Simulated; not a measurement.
# IrZr, PBE: a self-consistent calculation at fixed positions

Program: an electronic-structure code (development build), plane waves with its own PAW datasets. The cell is a known structure type with other elements put in, then strained and with its atoms displaced. It was generated, and needn't be a real material.

## Input

Lengths are in Å, energies in eV and positions fractional. Keys for the starting density, mixing and convergence are left out.

```yaml
crystal:
  lattice:
    - [3.281785, 0.010586, -0.031564]
    - [0.010586, 3.192403, 0.033154]
    - [-0.031564, 0.033154, 3.058331]
  atoms:
    - { symbol: Ir, position: [0.013596, 0.960176, 0.994498] }
    - { symbol: Zr, position: [0.510257, 0.49072, 0.482047] }
kpoints:
  mp_grid: { grid: [6, 6, 6], shift: [0.5, 0.5, 0.5] }
magnetization:
  spin_polarized: false
scf:
  occupations: { method: fermi_dirac }
  lower_state_search: "off"
hamiltonian:
  pseudopotentials: { kind: paw }
  xc: pbe
basis:
  ecutwfc: 420
```

## Result

- Free energy: -16120.3660 eV per cell, -8060.1830 eV per atom (its zero depends on the PAW datasets)
- Energy extrapolated to zero smearing: -16120.3350 eV per cell
- Valence electrons: 29
- k-points at the start of the run: 108
- Spin: not polarised

Electrons near each atom are the smooth valence density's integral over a sphere (radii in Å: Ir 1.40, Zr 1.40). The spheres may overlap, only waves up to 11 Å⁻¹ are summed, and the values aren't ionic charges.

| Atom | Electrons |
|---|---|
| Ir 1 | 16.27 |
| Zr 2 | 10.45 |

Long-wave Fourier components of the smooth valence density, as its integral over the cell times exp(-iG·r), in electrons:

| h k l | d, Å | Re | Im |
|---|---|---|---|
| 1 0 0 | 3.281 | 4.22 | -0.50 |
| 0 1 0 | 3.192 | 3.89 | 2.28 |
| 0 0 1 | 3.057 | 4.14 | -0.34 |
| 1 1 0 | 2.296 | 11.1 | 1.15 |
| 1 -1 0 | 2.280 | 10.6 | -2.82 |
| 1 0 -1 | 2.260 | 10.8 | -1.53 |
| 0 1 1 | 2.232 | 10.4 | 2.59 |
| 1 0 1 | 2.215 | 10.5 | -0.16 |
| 0 1 -1 | 2.185 | 10.2 | 1.23 |
| 1 -1 -1 | 1.854 | 1.90 | -1.12 |
| 1 1 1 | 1.837 | 2.03 | 0.66 |
| 1 1 -1 | 1.835 | 2.08 | 0.92 |
| 1 -1 1 | 1.803 | 1.83 | -1.31 |
| 2 0 0 | 1.641 | 5.46 | -0.86 |

This state isn't known to be the ground state.
